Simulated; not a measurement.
# K4Pd2P4, r2SCAN: a self-consistent calculation at fixed positions

Program: an electronic-structure code (development build), plane waves with its own PAW datasets. The cell is a known structure type with other elements put in, at an estimated volume. It was generated, and needn't be a real material.

## Input

Lengths are in Å, energies in eV and positions fractional. Keys for the starting density, mixing and convergence are left out.

```yaml
crystal:
  lattice:
    - [6.443475, 0.0, 0.0]
    - [3.221737, -6.8383, 0.0]
    - [0.0, 0.0, -5.655828]
  atoms:
    - { symbol: K, position: [0.78674, 0.42652, 0.75] }
    - { symbol: K, position: [0.21326, 0.57348, 0.25] }
    - { symbol: K, position: [0.41364, 0.17272, 0.75] }
    - { symbol: K, position: [0.58636, 0.82728, 0.25] }
    - { symbol: Pd, position: [0.0, 0.0, 0.0] }
    - { symbol: Pd, position: [0.0, 0.0, 0.5] }
    - { symbol: P, position: [0.27219, 0.79576, 0.75] }
    - { symbol: P, position: [0.72781, 0.20424, 0.25] }
    - { symbol: P, position: [0.06795, 0.20424, 0.25] }
    - { symbol: P, position: [0.93205, 0.79576, 0.75] }
kpoints:
  mp_grid: { grid: [3, 3, 3], shift: [0.0, 0.5, 0.0] }
magnetization:
  spin_polarized: false
scf:
  occupations: { method: fermi_dirac }
  lower_state_search: "off"
hamiltonian:
  pseudopotentials: { kind: paw }
  xc: r2scan
basis:
  ecutwfc: 500
```

## Result

- Free energy: -23183.6102 eV per cell, -2318.3610 eV per atom (its zero depends on the PAW datasets)
- Energy extrapolated to zero smearing: -23183.6088 eV per cell
- Valence electrons: 92
- k-points at the start of the run: 8
- Spin: not polarised

Electrons near each atom are the smooth valence density's integral over a sphere (radii in Å: K 1.40, Pd 1.40, P 1.39). The spheres may overlap, only waves up to 11 Å⁻¹ are summed, and the values aren't ionic charges.

| Atom | Electrons |
|---|---|
| K 1 | 7.86 |
| K 2 | 7.86 |
| K 3 | 7.83 |
| K 4 | 7.83 |
| Pd 5 | 17.93 |
| Pd 6 | 17.93 |
| P 7 | 4.94 |
| P 8 | 4.94 |
| P 9 | 4.94 |
| P 10 | 4.94 |

Long-wave Fourier components of the smooth valence density, as its integral over the cell times exp(-iG·r), in electrons:

| h k l | d, Å | Re | Im |
|---|---|---|---|
| 0 1 0 | 6.838 | 31.1 | 0.00 |
| 1 0 0 | 5.829 | 28.7 | 0.00 |
| 1 1 0 | 5.829 | 28.7 | 0.00 |
| 0 1 1 | 4.358 | 5.14 | 0.00 |
| 0 1 -1 | 4.358 | -5.14 | 0.00 |
| 1 0 1 | 4.059 | -2.50 | 0.00 |
| 1 0 -1 | 4.059 | 2.50 | 0.00 |
| 1 1 1 | 4.059 | 2.50 | 0.00 |
| 1 1 -1 | 4.059 | -2.50 | 0.00 |
| 1 2 0 | 3.722 | 18.1 | 0.00 |
| 1 -1 0 | 3.722 | 18.1 | 0.00 |
| 0 2 0 | 3.419 | 18.3 | 0.00 |
| 2 1 0 | 3.222 | 41.0 | 0.00 |
| 1 2 1 | 3.109 | -21.7 | 0.00 |

This state isn't known to be the ground state.
